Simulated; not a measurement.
# B2YCo3, HSE06: a self-consistent calculation at fixed positions

Program: an electronic-structure code (development build), plane waves with its own PAW datasets. The cell matches entry 1510629 of the Crystallography Open Database, at 0.991 times its volume per atom.

## Input

Lengths are in Å, energies in eV and positions fractional. Keys for the starting density, mixing and convergence are left out.

```yaml
crystal:
  lattice:
    - [5.017957, 0.0, 0.0]
    - [-2.508978, 4.345682, 0.0]
    - [0.0, 0.0, 3.02892]
  atoms:
    - { symbol: B, position: [0.3333, 0.6667, 0.0] }
    - { symbol: B, position: [0.6666, 0.3333, 0.0] }
    - { symbol: "Y", position: [0.0, 0.0, 0.0] }
    - { symbol: Co, position: [0.5, 0.0, 0.5], spin: 3.0 }
    - { symbol: Co, position: [0.5, 0.5, 0.5], spin: 3.0 }
    - { symbol: Co, position: [0.0, 0.5, 0.5], spin: 3.0 }
kpoints:
  mp_grid: { grid: [4, 4, 6], shift: [0, 0, 0] }
magnetization:
  spin_polarized: true
scf:
  occupations: { method: cold, width: 0.2344 }
hamiltonian:
  pseudopotentials: { kind: paw }
  xc: hse06
basis:
  ecutwfc: 420
```

## Result

- Free energy: -19537.2353 eV per cell, -3256.2059 eV per atom (its zero depends on the PAW datasets)
- Energy extrapolated to zero smearing: -19537.2370 eV per cell
- Valence electrons: 68
- k-points at the start of the run: 28
- Spin: collinear
- Total spin moment of the cell: about 2.6 μB

Electrons near each atom are the smooth valence density's integral over a sphere (radii in Å: B 1.15, Y 1.40, Co 1.39). The spheres may overlap, only waves up to 11 Å⁻¹ are summed, and the values aren't ionic charges. The spin moments are the program's own, from other spheres that don't overlap.

| Atom | Electrons | Spin moment, μB |
|---|---|---|
| B 1 | 2.98 | -0.10 |
| B 2 | 2.98 | -0.10 |
| Y 3 | 8.94 | -0.28 |
| Co 4 | 17.33 | 1.52 |
| Co 5 | 17.38 | 1.09 |
| Co 6 | 17.38 | 1.09 |

Long-wave Fourier components of the smooth valence density, as its integral over the cell times exp(-iG·r), in electrons:

| h k l | d, Å | Re | Im |
|---|---|---|---|
| 0 1 0 | 4.346 | -9.32 | 0.00 |
| 1 0 0 | 4.346 | -9.24 | 0.00 |
| 1 -1 0 | 4.346 | -9.24 | 0.00 |
| 0 0 1 | 3.029 | -29.9 | 0.00 |
| 1 1 0 | 2.509 | -5.41 | 0.00 |
| 1 -2 0 | 2.509 | -5.41 | 0.00 |
| 2 -1 0 | 2.509 | -5.44 | 0.00 |
| 0 1 1 | 2.485 | 14.5 | 0.00 |
| 0 1 -1 | 2.485 | 14.5 | 0.00 |
| 1 0 1 | 2.485 | 14.4 | 0.00 |
| 1 0 -1 | 2.485 | 14.4 | 0.00 |
| 1 -1 1 | 2.485 | 14.4 | 0.00 |
| 1 -1 -1 | 2.485 | 14.4 | 0.00 |
| 0 2 0 | 2.173 | 33.3 | 0.00 |

This state isn't known to be the ground state.
